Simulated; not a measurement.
# Lu6Sb2Fe, PBE: a self-consistent calculation at fixed positions

Program: an electronic-structure code (development build), plane waves with its own PAW datasets. The cell is strained, with displaced atoms. It was generated, and needn't be a real material.

## Input

Lengths are in Å, energies in eV and positions fractional. Keys for the starting density, mixing and convergence are left out.

```yaml
crystal:
  lattice:
    - [8.19179, 0.127135, 0.100447]
    - [-3.985793, 6.908707, -0.089009]
    - [0.05174, -0.023069, 4.230395]
  atoms:
    - { symbol: Lu, position: [0.636433, 0.019124, 0.538185] }
    - { symbol: Lu, position: [0.397238, 0.370974, 0.440737] }
    - { symbol: Lu, position: [0.998927, 0.613414, 0.476961] }
    - { symbol: Sb, position: [0.37982, 0.662303, 0.003421] }
    - { symbol: Sb, position: [0.672861, 0.367045, 0.984458] }
    - { symbol: Lu, position: [0.223856, 0.999847, 0.003468] }
    - { symbol: Lu, position: [0.764303, 0.739659, 0.030743] }
    - { symbol: Lu, position: [0.007877, 0.229631, 0.002846] }
    - { symbol: Fe, position: [0.997876, 0.991318, 0.56061] }
kpoints:
  mp_grid: { grid: [3, 3, 4], shift: [0.0, 0.5, 0.0] }
magnetization:
  spin_polarized: false
scf:
  occupations: { method: fermi_dirac }
  lower_state_search: "off"
hamiltonian:
  pseudopotentials: { kind: paw }
  xc: pbe
basis:
  ecutwfc: 420
```

## Result

- Free energy: -105847.2450 eV per cell, -11760.8050 eV per atom (its zero depends on the PAW datasets)
- Energy extrapolated to zero smearing: -105847.1178 eV per cell
- Valence electrons: 196
- k-points at the start of the run: 19
- Spin: not polarised

Electrons near each atom are the smooth valence density's integral over a sphere (radii in Å: Lu 1.40, Sb 1.40, Fe 1.40). The spheres may overlap, only waves up to 11 Å⁻¹ are summed, and the values aren't ionic charges.

| Atom | Electrons |
|---|---|
| Lu 1 | 22.71 |
| Lu 2 | 22.83 |
| Lu 3 | 22.75 |
| Sb 4 | 13.20 |
| Sb 5 | 13.32 |
| Lu 6 | 22.93 |
| Lu 7 | 23.02 |
| Lu 8 | 22.91 |
| Fe 9 | 15.67 |

Long-wave Fourier components of the smooth valence density, as its integral over the cell times exp(-iG·r), in electrons:

| h k l | d, Å | Re | Im |
|---|---|---|---|
| 1 0 0 | 7.159 | 17.4 | 5.67 |
| 0 1 0 | 6.969 | 13.0 | -1.89 |
| 1 -1 0 | 6.964 | 26.7 | -7.15 |
| 0 0 1 | 4.229 | 11.8 | -4.22 |
| 1 1 0 | 4.097 | -4.40 | 5.34 |
| 2 -1 0 | 4.093 | -9.19 | -15.2 |
| 1 -2 0 | 3.987 | -10.8 | 13.5 |
| 1 0 1 | 3.667 | 1.56 | 0.95 |
| 1 -1 1 | 3.659 | 12.6 | -6.50 |
| 0 1 -1 | 3.634 | 2.92 | -12.2 |
| 1 0 -1 | 3.616 | 12.5 | -6.18 |
| 0 1 1 | 3.597 | 5.47 | 18.3 |
| 2 0 0 | 3.579 | 11.0 | -2.68 |
| 1 -1 -1 | 3.573 | 22.9 | 8.19 |

This state isn't known to be the ground state.
